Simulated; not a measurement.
# ScB2Co3, r2SCAN: a self-consistent calculation at fixed positions

Program: an electronic-structure code (development build), plane waves with its own PAW datasets. The cell is a crystal's, with a point defect. It was generated, and needn't be a real material.

## Input

Lengths are in Å, energies in eV and positions fractional. Keys for the starting density, mixing and convergence are left out.

```yaml
crystal:
  lattice:
    - [4.709346, -0.035975, -0.076499]
    - [-2.385829, 4.286299, -0.028143]
    - [-0.047135, -0.047237, 3.083563]
  atoms:
    - { symbol: Sc, position: [0.944471, 0.967442, 0.044499] }
    - { symbol: B, position: [0.301973, 0.599843, 0.073536] }
    - { symbol: Co, position: [0.665594, 0.336533, 0.954122] }
    - { symbol: Co, position: [0.509775, 0.009239, 0.451268] }
    - { symbol: Co, position: [0.490015, 0.489633, 0.424375] }
    - { symbol: B, position: [0.945209, 0.495416, 0.482897] }
kpoints:
  mp_grid: { grid: [5, 4, 6], shift: [0.5, 0.0, 0.0] }
magnetization:
  spin_polarized: false
scf:
  occupations: { method: fermi_dirac }
  lower_state_search: "off"
hamiltonian:
  pseudopotentials: { kind: paw }
  xc: r2scan
basis:
  ecutwfc: 500
```

## Result

- Free energy: -17845.4051 eV per cell, -2974.2342 eV per atom (its zero depends on the PAW datasets)
- Energy extrapolated to zero smearing: -17845.3182 eV per cell
- Valence electrons: 68
- k-points at the start of the run: 62
- Spin: not polarised

Electrons near each atom are the smooth valence density's integral over a sphere (radii in Å: Sc 1.40, B 1.15, Co 1.39). The spheres may overlap, only waves up to 11 Å⁻¹ are summed, and the values aren't ionic charges.

| Atom | Electrons |
|---|---|
| Sc 1 | 9.75 |
| B 2 | 3.36 |
| Co 3 | 18.52 |
| Co 4 | 17.59 |
| Co 5 | 18.25 |
| B 6 | 3.03 |

Long-wave Fourier components of the smooth valence density, as its integral over the cell times exp(-iG·r), in electrons:

| h k l | d, Å | Re | Im |
|---|---|---|---|
| 0 1 0 | 4.266 | -3.28 | -11.4 |
| 1 -1 0 | 4.149 | -1.46 | -10.2 |
| 1 0 0 | 4.095 | -27.3 | 13.9 |
| 0 0 1 | 3.081 | -5.20 | -8.80 |
| 0 1 -1 | 2.536 | -3.94 | -5.66 |
| 1 0 -1 | 2.514 | 21.9 | 4.25 |
| 1 -1 -1 | 2.489 | -2.27 | -3.14 |
| 0 1 1 | 2.462 | 1.63 | -7.26 |
| 1 -1 1 | 2.459 | 4.63 | -12.2 |
| 1 -2 0 | 2.451 | -4.48 | 0.03 |
| 1 1 0 | 2.418 | 15.3 | 5.39 |
| 1 0 1 | 2.413 | 15.8 | 15.4 |
| 2 -1 0 | 2.354 | 15.4 | 0.62 |
| 0 2 0 | 2.133 | 20.2 | 10.3 |

This state isn't known to be the ground state.
